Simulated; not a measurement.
# Mo4S8In, r2SCAN: a self-consistent calculation at fixed positions

Program: an electronic-structure code (development build), plane waves with its own PAW datasets. The cell is a known structure type with other elements put in, then strained and with its atoms displaced. It was generated, and needn't be a real material.

## Input

Lengths are in Å, energies in eV and positions fractional. Keys for the starting density, mixing and convergence are left out.

```yaml
crystal:
  lattice:
    - [-0.157284, 4.878099, 4.828729]
    - [4.890526, -0.134121, 4.805566]
    - [4.859961, 4.824371, -0.103556]
  atoms:
    - { symbol: Mo, position: [0.400481, 0.408187, 0.386816] }
    - { symbol: Mo, position: [0.785128, 0.401756, 0.394684] }
    - { symbol: Mo, position: [0.368902, 0.438102, 0.778098] }
    - { symbol: Mo, position: [0.418807, 0.811431, 0.367889] }
    - { symbol: S, position: [0.647131, 0.639305, 0.624983] }
    - { symbol: S, position: [0.099765, 0.665278, 0.57895] }
    - { symbol: S, position: [0.64967, 0.615466, 0.079026] }
    - { symbol: S, position: [0.613623, 0.101613, 0.666419] }
    - { symbol: S, position: [0.108032, 0.17895, 0.114534] }
    - { symbol: S, position: [0.576437, 0.132612, 0.15736] }
    - { symbol: S, position: [0.116106, 0.14202, 0.616997] }
    - { symbol: S, position: [0.142681, 0.617886, 0.110518] }
    - { symbol: In, position: [0.038303, 0.036185, 0.969785] }
kpoints:
  mp_grid: { grid: [3, 3, 3], shift: [0.0, 0.0, 0.5] }
magnetization:
  spin_polarized: false
scf:
  occupations: { method: cold, width: 0.0212 }
  lower_state_search: "off"
hamiltonian:
  pseudopotentials: { kind: paw }
  xc: r2scan
basis:
  ecutwfc: 500
```

## Result

- Free energy: -32735.6194 eV per cell, -2518.1246 eV per atom (its zero depends on the PAW datasets)
- Energy extrapolated to zero smearing: -32735.6194 eV per cell
- Valence electrons: 117
- k-points at the start of the run: 14
- Spin: not polarised

Electrons near each atom are the smooth valence density's integral over a sphere (radii in Å: Mo 1.40, S 1.32, In 1.40). The spheres may overlap, only waves up to 11 Å⁻¹ are summed, and the values aren't ionic charges.

| Atom | Electrons |
|---|---|
| Mo 1 | 12.95 |
| Mo 2 | 12.88 |
| Mo 3 | 12.86 |
| Mo 4 | 12.82 |
| S 5 | 5.48 |
| S 6 | 5.63 |
| S 7 | 5.61 |
| S 8 | 5.49 |
| S 9 | 5.83 |
| S 10 | 5.44 |
| S 11 | 5.72 |
| S 12 | 5.44 |
| In 13 | 12.40 |

Long-wave Fourier components of the smooth valence density, as its integral over the cell times exp(-iG·r), in electrons:

| h k l | d, Å | Re | Im |
|---|---|---|---|
| 1 0 0 | 5.761 | -13.9 | -11.9 |
| 0 1 0 | 5.726 | -15.6 | -9.36 |
| 0 0 1 | 5.681 | -12.6 | -9.27 |
| 1 1 1 | 5.522 | -13.9 | 3.37 |
| 0 1 1 | 4.950 | 19.7 | 0.02 |
| 1 0 1 | 4.915 | 22.5 | 1.90 |
| 1 1 0 | 4.867 | 18.5 | -5.02 |
| 1 -1 0 | 3.557 | 12.2 | 3.11 |
| 1 0 -1 | 3.517 | 11.2 | -7.70 |
| 0 1 -1 | 3.489 | 11.9 | -3.31 |
| 2 1 1 | 3.429 | 11.9 | -4.92 |
| 1 2 1 | 3.426 | 10.8 | -1.51 |
| 1 1 2 | 3.423 | 12.1 | -0.03 |
| 1 -1 -1 | 3.028 | 14.1 | -10.7 |

This state isn't known to be the ground state.
